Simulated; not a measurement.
# Cs2La2Zn2Au6, RPBE: a self-consistent calculation at fixed positions

Program: an electronic-structure code (development build), plane waves with its own PAW datasets. The cell is a known structure type with other elements put in, at an estimated volume. It was generated, and needn't be a real material.

## Input

Lengths are in Å, energies in eV and positions fractional. Keys for the starting density, mixing and convergence are left out.

```yaml
crystal:
  lattice:
    - [4.166519, 0.0, 0.0]
    - [2.083259, -7.632571, 0.0]
    - [0.0, 0.0, -11.100001]
  atoms:
    - { symbol: Cs, position: [0.74199, 0.51602, 0.75] }
    - { symbol: Cs, position: [0.25801, 0.48398, 0.25] }
    - { symbol: La, position: [0.0, 0.0, 0.0] }
    - { symbol: La, position: [0.0, 0.0, 0.5] }
    - { symbol: Zn, position: [0.45906, 0.08188, 0.75] }
    - { symbol: Zn, position: [0.54094, 0.91812, 0.25] }
    - { symbol: Au, position: [0.37257, 0.25486, 0.93407] }
    - { symbol: Au, position: [0.62743, 0.74514, 0.43407] }
    - { symbol: Au, position: [0.62743, 0.74514, 0.06593] }
    - { symbol: Au, position: [0.37257, 0.25486, 0.56593] }
    - { symbol: Au, position: [0.05849, 0.88302, 0.75] }
    - { symbol: Au, position: [0.94151, 0.11698, 0.25] }
kpoints:
  mp_grid: { grid: [5, 3, 2], shift: [0.5, 0.0, 0.5] }
magnetization:
  spin_polarized: false
scf:
  occupations: { method: gaussian, width: 0.1502 }
  lower_state_search: "off"
hamiltonian:
  pseudopotentials: { kind: paw }
  xc: rpbe
basis:
  ecutwfc: 420
```

## Result

- Free energy: -109513.2156 eV per cell, -9126.1013 eV per atom (its zero depends on the PAW datasets)
- Energy extrapolated to zero smearing: -109513.1874 eV per cell
- Valence electrons: 178
- k-points at the start of the run: 8
- Spin: not polarised

Electrons near each atom are the smooth valence density's integral over a sphere (radii in Å: Cs 1.40, La 1.40, Zn 1.40, Au 1.40). The spheres may overlap, only waves up to 11 Å⁻¹ are summed, and the values aren't ionic charges.

| Atom | Electrons |
|---|---|
| Cs 1 | 6.72 |
| Cs 2 | 6.72 |
| La 3 | 8.27 |
| La 4 | 8.27 |
| Zn 5 | 11.51 |
| Zn 6 | 11.51 |
| Au 7 | 17.91 |
| Au 8 | 17.91 |
| Au 9 | 17.91 |
| Au 10 | 17.91 |
| Au 11 | 17.95 |
| Au 12 | 17.95 |

Long-wave Fourier components of the smooth valence density, as its integral over the cell times exp(-iG·r), in electrons:

| h k l | d, Å | Re | Im |
|---|---|---|---|
| 0 1 0 | 7.633 | 47.1 | 0.00 |
| 0 1 1 | 6.289 | 13.9 | 0.00 |
| 0 1 -1 | 6.289 | -13.9 | 0.00 |
| 0 0 2 | 5.550 | -6.58 | 0.00 |
| 0 1 2 | 4.489 | -17.5 | 0.00 |
| 0 1 -2 | 4.489 | -17.5 | 0.00 |
| 1 0 0 | 4.019 | -20.6 | 0.00 |
| 1 1 0 | 4.019 | -20.6 | 0.00 |
| 0 2 0 | 3.816 | -23.6 | 0.00 |
| 1 0 1 | 3.779 | 22.0 | 0.00 |
| 1 0 -1 | 3.779 | -22.0 | 0.00 |
| 1 1 1 | 3.779 | -22.0 | 0.00 |
| 1 1 -1 | 3.779 | 22.0 | 0.00 |
| 0 2 1 | 3.609 | -10.6 | 0.00 |

This state isn't known to be the ground state.
